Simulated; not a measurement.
# Bi2Fe2O6, a composed functional: a self-consistent calculation at fixed positions

Program: an electronic-structure code (development build), plane waves with its own PAW datasets. The cell is strained, with displaced atoms. It was generated, and needn't be a real material.

## Input

Lengths are in Å, energies in eV and positions fractional. Keys for the starting density, mixing and convergence are left out.

```yaml
crystal:
  lattice:
    - [2.843428, 4.924713, 0.002216]
    - [-2.842503, 4.924179, 0.002712]
    - [-0.00072, -3.2806, 4.714654]
  atoms:
    - { symbol: Bi, position: [0.008751, 0.017551, 0.016234] }
    - { symbol: Bi, position: [0.48983, 0.514741, 0.506117] }
    - { symbol: Fe, position: [0.227054, 0.222899, 0.667205] }
    - { symbol: Fe, position: [0.724089, 0.714579, 0.165299] }
    - { symbol: O, position: [0.411121, 0.521447, 0.868978] }
    - { symbol: O, position: [0.9322, 0.416774, 0.867107] }
    - { symbol: O, position: [0.517437, 0.938728, 0.862174] }
    - { symbol: O, position: [0.428616, 0.029346, 0.354838] }
    - { symbol: O, position: [0.019899, 0.901875, 0.369897] }
    - { symbol: O, position: [0.885714, 0.445347, 0.365389] }
kpoints:
  mp_grid: { grid: [4, 4, 4], shift: [0.0, 0.0, 0.0] }
magnetization:
  spin_polarized: false
scf:
  occupations: { method: fermi_dirac }
  lower_state_search: "off"
hamiltonian:
  pseudopotentials: { kind: paw }
  xc: { exchange: rpw86, correlation: pbe }
basis:
  ecutwfc: 420
```

## Result

- Free energy: -37410.4298 eV per cell, -3741.0430 eV per atom (its zero depends on the PAW datasets)
- Energy extrapolated to zero smearing: -37410.2510 eV per cell
- Valence electrons: 98
- k-points at the start of the run: 36
- Spin: not polarised

Electrons near each atom are the smooth valence density's integral over a sphere (radii in Å: Bi 1.40, Fe 1.40, O 0.95). The spheres may overlap, only waves up to 11 Å⁻¹ are summed, and the values aren't ionic charges.

| Atom | Electrons |
|---|---|
| Bi 1 | 12.58 |
| Bi 2 | 12.57 |
| Fe 3 | 15.78 |
| Fe 4 | 15.91 |
| O 5 | 5.60 |
| O 6 | 5.59 |
| O 7 | 5.60 |
| O 8 | 5.62 |
| O 9 | 5.59 |
| O 10 | 5.61 |

Long-wave Fourier components of the smooth valence density, as its integral over the cell times exp(-iG·r), in electrons:

| h k l | d, Å | Re | Im |
|---|---|---|---|
| 0 0 1 | 4.716 | 0.31 | -0.77 |
| 1 0 0 | 4.652 | -0.71 | -0.83 |
| 0 1 0 | 4.651 | -1.10 | 0.04 |
| 1 1 -1 | 4.649 | 0.33 | -1.00 |
| 1 1 0 | 4.044 | -10.6 | -17.6 |
| 1 0 -1 | 4.041 | -10.8 | 17.0 |
| 0 1 -1 | 4.040 | -10.6 | 14.2 |
| 0 1 1 | 2.874 | 26.1 | 6.08 |
| 1 0 1 | 2.873 | 26.9 | 6.99 |
| 1 1 -2 | 2.872 | 27.7 | -7.61 |
| 2 1 -1 | 2.843 | 26.4 | -0.29 |
| 1 -1 0 | 2.843 | 27.5 | -1.23 |
| 1 2 -1 | 2.843 | 27.2 | -2.50 |
| 1 1 1 | 2.455 | -1.07 | -1.99 |

This state isn't known to be the ground state.
